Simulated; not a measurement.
# GeBr2, PBE: a self-consistent calculation at fixed positions

Program: an electronic-structure code (development build), plane waves with its own PAW datasets. The cell is a known structure type with other elements put in, then strained and with its atoms displaced. It was generated, and needn't be a real material.

## Input

Lengths are in Å, energies in eV and positions fractional. Keys for the starting density, mixing and convergence are left out.

```yaml
crystal:
  lattice:
    - [1.928273, 3.391098, 0.010643]
    - [-1.892433, 3.370405, 0.037243]
    - [-0.043732, 0.045454, 6.190472]
  atoms:
    - { symbol: Ge, position: [0.994139, 0.997674, 0.997982] }
    - { symbol: Br, position: [0.320484, 0.364679, 0.248122] }
    - { symbol: Br, position: [0.684669, 0.628822, 0.753243] }
kpoints:
  mp_grid: { grid: [5, 5, 3], shift: [0.0, 0.5, 0.5] }
magnetization:
  spin_polarized: false
scf:
  occupations: { method: fermi_dirac }
  lower_state_search: "off"
hamiltonian:
  pseudopotentials: { kind: paw }
  xc: pbe
basis:
  ecutwfc: 420
```

## Result

- Free energy: -9862.6635 eV per cell, -3287.5545 eV per atom (its zero depends on the PAW datasets)
- Energy extrapolated to zero smearing: -9862.6635 eV per cell
- Valence electrons: 28
- k-points at the start of the run: 38
- Spin: not polarised

Electrons near each atom are the smooth valence density's integral over a sphere (radii in Å: Ge 1.40, Br 1.40). The spheres may overlap, only waves up to 11 Å⁻¹ are summed, and the values aren't ionic charges.

| Atom | Electrons |
|---|---|
| Ge 1 | 12.63 |
| Br 2 | 6.10 |
| Br 3 | 6.11 |

Long-wave Fourier components of the smooth valence density, as its integral over the cell times exp(-iG·r), in electrons:

| h k l | d, Å | Re | Im |
|---|---|---|---|
| 0 0 1 | 6.189 | 12.6 | 0.15 |
| 1 1 0 | 3.380 | 7.44 | 0.51 |
| 1 0 0 | 3.342 | 7.29 | 0.41 |
| 0 1 0 | 3.311 | 5.53 | 0.06 |
| 0 0 2 | 3.095 | 3.75 | 0.30 |
| 1 1 1 | 2.985 | 14.7 | 0.61 |
| 1 1 -1 | 2.949 | 4.37 | 0.33 |
| 1 0 -1 | 2.947 | 14.5 | 0.16 |
| 0 1 1 | 2.943 | 5.33 | 0.19 |
| 1 0 1 | 2.934 | 4.44 | 0.57 |
| 0 1 -1 | 2.896 | 13.2 | 0.12 |
| 1 1 2 | 2.299 | 9.42 | 0.62 |
| 0 1 2 | 2.283 | 9.86 | 0.35 |
| 1 0 -2 | 2.276 | 9.39 | 0.08 |

This state isn't known to be the ground state.
